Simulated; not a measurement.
# Li2O3Pr, PBE: a self-consistent calculation at fixed positions

Program: an electronic-structure code (development build), plane waves with its own PAW datasets. The cell is strained, with displaced atoms. It was generated, and needn't be a real material.

## Input

Lengths are in Å, energies in eV and positions fractional. Keys for the starting density, mixing and convergence are left out.

```yaml
crystal:
  lattice:
    - [0.017259, 4.398121, 0.017139]
    - [4.704786, -2.180508, -0.043782]
    - [0.025705, -0.013449, -3.475673]
  atoms:
    - { symbol: Li, position: [0.673195, 0.318702, 0.485669] }
    - { symbol: Li, position: [0.331764, 0.678543, 0.520714] }
    - { symbol: O, position: [0.516918, 0.006969, 0.001298] }
    - { symbol: O, position: [0.845175, 0.70241, 0.51213] }
    - { symbol: O, position: [0.129149, 0.273843, 0.489316] }
    - { symbol: Pr, position: [0.99182, 0.011197, 0.984187] }
kpoints:
  mp_grid: { grid: [5, 4, 5], shift: [0.0, 0.0, 0.0] }
magnetization:
  spin_polarized: false
scf:
  occupations: { method: fermi_dirac }
  lower_state_search: "off"
hamiltonian:
  pseudopotentials: { kind: paw }
  xc: pbe
basis:
  ecutwfc: 420
```

## Result

- Free energy: -9053.7016 eV per cell, -1508.9503 eV per atom (its zero depends on the PAW datasets)
- Energy extrapolated to zero smearing: -9053.5625 eV per cell
- Valence electrons: 37
- k-points at the start of the run: 51
- Spin: not polarised

Electrons near each atom are the smooth valence density's integral over a sphere (radii in Å: Li 1.40, O 0.95, Pr 1.40). The spheres may overlap, only waves up to 11 Å⁻¹ are summed, and the values aren't ionic charges.

| Atom | Electrons |
|---|---|
| Li 1 | 3.42 |
| Li 2 | 3.13 |
| O 3 | 5.69 |
| O 4 | 5.68 |
| O 5 | 5.75 |
| Pr 6 | 10.92 |

Long-wave Fourier components of the smooth valence density, as its integral over the cell times exp(-iG·r), in electrons:

| h k l | d, Å | Re | Im |
|---|---|---|---|
| 0 1 0 | 4.713 | 9.91 | -1.04 |
| 1 0 0 | 3.998 | 7.08 | 1.57 |
| 1 -1 0 | 3.973 | 6.42 | 1.34 |
| 0 0 1 | 3.475 | -2.31 | 0.76 |
| 0 1 1 | 2.817 | 12.0 | 0.00 |
| 0 1 -1 | 2.777 | 13.7 | -0.75 |
| 1 -1 -1 | 2.633 | -2.79 | 0.25 |
| 1 0 -1 | 2.624 | -2.96 | -0.20 |
| 1 0 1 | 2.622 | -3.25 | 0.66 |
| 1 -1 1 | 2.599 | -2.59 | 1.18 |
| 1 1 0 | 2.566 | -3.37 | -0.64 |
| 1 -2 0 | 2.547 | -3.68 | 1.30 |
| 0 2 0 | 2.357 | -1.39 | -1.88 |
| 2 -1 0 | 2.199 | 16.4 | 0.40 |

This state isn't known to be the ground state.
